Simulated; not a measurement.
# Pd4Sr2Cd8, PBE: a self-consistent calculation at fixed positions

Program: an electronic-structure code (development build), plane waves with its own PAW datasets. The cell is a known structure type with other elements put in, then strained and with its atoms displaced. It was generated, and needn't be a real material.

## Input

Lengths are in Å, energies in eV and positions fractional. Keys for the starting density, mixing and convergence are left out.

```yaml
crystal:
  lattice:
    - [8.23562, 0.007547, -0.025119]
    - [0.007547, 8.255423, 0.019335]
    - [-0.01367, 0.010523, 4.467168]
  atoms:
    - { symbol: Pd, position: [0.280372, 0.278505, 0.010121] }
    - { symbol: Pd, position: [0.196903, 0.782892, 0.463647] }
    - { symbol: Pd, position: [0.71169, 0.69566, 0.005646] }
    - { symbol: Pd, position: [0.754829, 0.217248, 0.501863] }
    - { symbol: Sr, position: [0.990537, 0.024593, 0.03373] }
    - { symbol: Sr, position: [0.499068, 0.497303, 0.464624] }
    - { symbol: Cd, position: [0.860651, 0.435966, 0.980101] }
    - { symbol: Cd, position: [0.070896, 0.36365, 0.464924] }
    - { symbol: Cd, position: [0.166126, 0.598967, 0.994826] }
    - { symbol: Cd, position: [0.89594, 0.646753, 0.464492] }
    - { symbol: Cd, position: [0.350816, 0.087324, 0.488839] }
    - { symbol: Cd, position: [0.606469, 0.163473, 0.011762] }
    - { symbol: Cd, position: [0.633003, 0.944583, 0.459835] }
    - { symbol: Cd, position: [0.434161, 0.846074, 0.022885] }
kpoints:
  mp_grid: { grid: [3, 2, 4], shift: [0.5, 0.0, 0.0] }
magnetization:
  spin_polarized: false
scf:
  occupations: { method: fermi_dirac }
  lower_state_search: "off"
hamiltonian:
  pseudopotentials: { kind: paw }
  xc: pbe
basis:
  ecutwfc: 420
```

## Result

- Free energy: -101019.1114 eV per cell, -7215.6508 eV per atom (its zero depends on the PAW datasets)
- Energy extrapolated to zero smearing: -101019.0192 eV per cell
- Valence electrons: 252
- k-points at the start of the run: 14
- Spin: not polarised

Electrons near each atom are the smooth valence density's integral over a sphere (radii in Å: Pd 1.40, Sr 1.40, Cd 1.40). The spheres may overlap, only waves up to 11 Å⁻¹ are summed, and the values aren't ionic charges.

| Atom | Electrons |
|---|---|
| Pd 1 | 17.27 |
| Pd 2 | 17.28 |
| Pd 3 | 17.42 |
| Pd 4 | 17.45 |
| Sr 5 | 8.01 |
| Sr 6 | 8.02 |
| Cd 7 | 18.96 |
| Cd 8 | 18.84 |
| Cd 9 | 18.85 |
| Cd 10 | 18.92 |
| Cd 11 | 18.86 |
| Cd 12 | 18.96 |
| Cd 13 | 19.00 |
| Cd 14 | 18.87 |

Long-wave Fourier components of the smooth valence density, as its integral over the cell times exp(-iG·r), in electrons:

| h k l | d, Å | Re | Im |
|---|---|---|---|
| 0 1 0 | 8.255 | -4.02 | -1.83 |
| 1 0 0 | 8.236 | -3.53 | 5.62 |
| 1 1 0 | 5.836 | -51.3 | 1.28 |
| 1 -1 0 | 5.825 | -58.6 | -4.32 |
| 0 0 1 | 4.467 | 1.38 | -21.0 |
| 0 2 0 | 4.128 | -22.2 | -12.1 |
| 2 0 0 | 4.118 | -27.2 | -8.03 |
| 1 0 -1 | 3.937 | -12.1 | -1.57 |
| 0 1 1 | 3.937 | -14.6 | -0.82 |
| 0 1 -1 | 3.921 | -24.4 | 8.31 |
| 1 0 1 | 3.917 | -16.2 | 0.87 |
| 1 2 0 | 3.693 | 16.7 | 6.58 |
| 2 1 0 | 3.688 | 7.16 | -4.17 |
| 1 -2 0 | 3.687 | -11.3 | 3.44 |

This state isn't known to be the ground state.
